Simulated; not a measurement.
# TlCl2, r2SCAN: a self-consistent calculation at fixed positions

Program: an electronic-structure code (development build), plane waves with its own PAW datasets. The cell is a known structure type with other elements put in, at an estimated volume. It was generated, and needn't be a real material.

## Input

Lengths are in Å, energies in eV and positions fractional. Keys for the starting density, mixing and convergence are left out.

```yaml
crystal:
  lattice:
    - [4.05382, 0.0, 0.0]
    - [-2.02691, 3.510711, 0.0]
    - [0.0, -2.340471, 6.456463]
  atoms:
    - { symbol: Tl, position: [0.0, 0.0, 0.0] }
    - { symbol: Cl, position: [0.25, 0.5, 0.75] }
    - { symbol: Cl, position: [0.75, 0.5, 0.25] }
kpoints:
  mp_grid: { grid: [5, 5, 3], shift: [0.0, 0.5, 0.5] }
magnetization:
  spin_polarized: false
scf:
  occupations: { method: methfessel_paxton, width: 0.1224 }
  lower_state_search: "off"
hamiltonian:
  pseudopotentials: { kind: paw }
  xc: r2scan
basis:
  ecutwfc: 500
```

## Result

- Free energy: -13627.9429 eV per cell, -4542.6476 eV per atom (its zero depends on the PAW datasets)
- Energy extrapolated to zero smearing: -13627.9404 eV per cell
- Valence electrons: 27
- k-points at the start of the run: 24
- Spin: not polarised

Electrons near each atom are the smooth valence density's integral over a sphere (radii in Å: Tl 1.40, Cl 1.28). The spheres may overlap, only waves up to 11 Å⁻¹ are summed, and the values aren't ionic charges.

| Atom | Electrons |
|---|---|
| Tl 1 | 11.11 |
| Cl 2 | 6.13 |
| Cl 3 | 6.13 |

Long-wave Fourier components of the smooth valence density, as the integral over the cell of the density times exp(-iG·r), in electrons:

| h k l | d, Å | Re | Im |
|---|---|---|---|
| 0 0 1 | 6.457 | 10.9 | 0.00 |
| 0 1 -1 | 3.454 | 7.84 | 0.00 |
| 1 0 0 | 3.454 | 7.84 | 0.00 |
| 1 -1 0 | 3.454 | 7.84 | 0.00 |
| 1 0 -1 | 3.300 | -0.33 | 0.00 |
| 1 -1 1 | 3.300 | -0.33 | 0.00 |
| 0 1 0 | 3.300 | -0.33 | 0.00 |
| 0 0 2 | 3.228 | -0.21 | 0.00 |
| 0 1 -2 | 2.842 | 13.0 | 0.00 |
| 1 0 1 | 2.842 | 13.0 | 0.00 |
| 1 -1 -1 | 2.842 | 13.0 | 0.00 |
| 1 0 -2 | 2.601 | 5.77 | 0.00 |
| 1 -1 2 | 2.601 | 5.77 | 0.00 |
| 0 1 1 | 2.601 | 5.77 | 0.00 |

This state isn't known to be the ground state.
